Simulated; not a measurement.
# Eu3Ho3Sn3, a composed functional: a self-consistent calculation at fixed positions

Program: an electronic-structure code (development build), plane waves with its own PAW datasets. The cell is a known structure type with other elements put in, then strained and with its atoms displaced. It was generated, and needn't be a real material.

## Input

Lengths are in Å, energies in eV and positions fractional. Keys for the starting density, mixing and convergence are left out.

```yaml
crystal:
  lattice:
    - [7.799925, -0.007558, 0.049888]
    - [-3.906508, 6.760008, -0.00896]
    - [0.026673, 0.009868, 4.425479]
  atoms:
    - { symbol: Eu, position: [0.337926, 0.660153, 0.996261] }
    - { symbol: Eu, position: [0.666775, 0.338288, 0.00048] }
    - { symbol: Ho, position: [0.607691, 0.004545, 0.505676] }
    - { symbol: Ho, position: [0.402263, 0.385474, 0.505176] }
    - { symbol: Ho, position: [0.986386, 0.587668, 0.499963] }
    - { symbol: Eu, position: [0.007649, 0.001894, 0.509751] }
    - { symbol: Sn, position: [0.263297, 0.99465, 0.996323] }
    - { symbol: Sn, position: [0.731767, 0.735885, 0.01187] }
    - { symbol: Sn, position: [0.982566, 0.249737, 0.012106] }
kpoints:
  mp_grid: { grid: [3, 3, 4], shift: [0.0, 0.0, 0.5] }
magnetization:
  spin_polarized: false
scf:
  occupations: { method: gaussian, width: 0.023 }
  lower_state_search: standard
hamiltonian:
  pseudopotentials: { kind: paw }
  xc: { exchange: r2scan, correlation: pbesol }
basis:
  ecutwfc: 500
```

## Result

- Free energy: -78513.5969 eV per cell, -8723.7330 eV per atom (its zero depends on the PAW datasets)
- Energy extrapolated to zero smearing: -78513.5782 eV per cell
- Valence electrons: 156
- k-points at the start of the run: 18
- Spin: not polarised

Electrons near each atom are the smooth valence density's integral over a sphere (radii in Å: Eu 1.40, Ho 1.40, Sn 1.40). The spheres may overlap, only waves up to 11 Å⁻¹ are summed, and the values aren't ionic charges.

| Atom | Electrons |
|---|---|
| Eu 1 | 14.92 |
| Eu 2 | 15.00 |
| Ho 3 | 18.94 |
| Ho 4 | 18.96 |
| Ho 5 | 18.94 |
| Eu 6 | 14.99 |
| Sn 7 | 12.49 |
| Sn 8 | 12.51 |
| Sn 9 | 12.50 |

Long-wave Fourier components of the smooth valence density, as its integral over the cell times exp(-iG·r), in electrons:

| h k l | d, Å | Re | Im |
|---|---|---|---|
| 1 -1 0 | 6.761 | -0.58 | -1.76 |
| 0 1 0 | 6.756 | -1.04 | -3.02 |
| 1 0 0 | 6.749 | -1.88 | 3.40 |
| 0 0 1 | 4.425 | -5.25 | 0.79 |
| 1 -2 0 | 3.904 | 5.40 | 13.4 |
| 2 -1 0 | 3.900 | -0.05 | -13.4 |
| 1 1 0 | 3.897 | 3.61 | 9.56 |
| 1 0 1 | 3.723 | -4.73 | -1.27 |
| 1 -1 1 | 3.717 | -4.32 | 2.32 |
| 0 1 1 | 3.710 | -5.08 | 3.95 |
| 0 1 -1 | 3.694 | -5.23 | 1.85 |
| 1 -1 -1 | 3.688 | -5.22 | 2.31 |
| 1 0 -1 | 3.679 | -7.16 | 0.56 |
| 2 -2 0 | 3.380 | 12.0 | -2.79 |

This state isn't known to be the ground state.
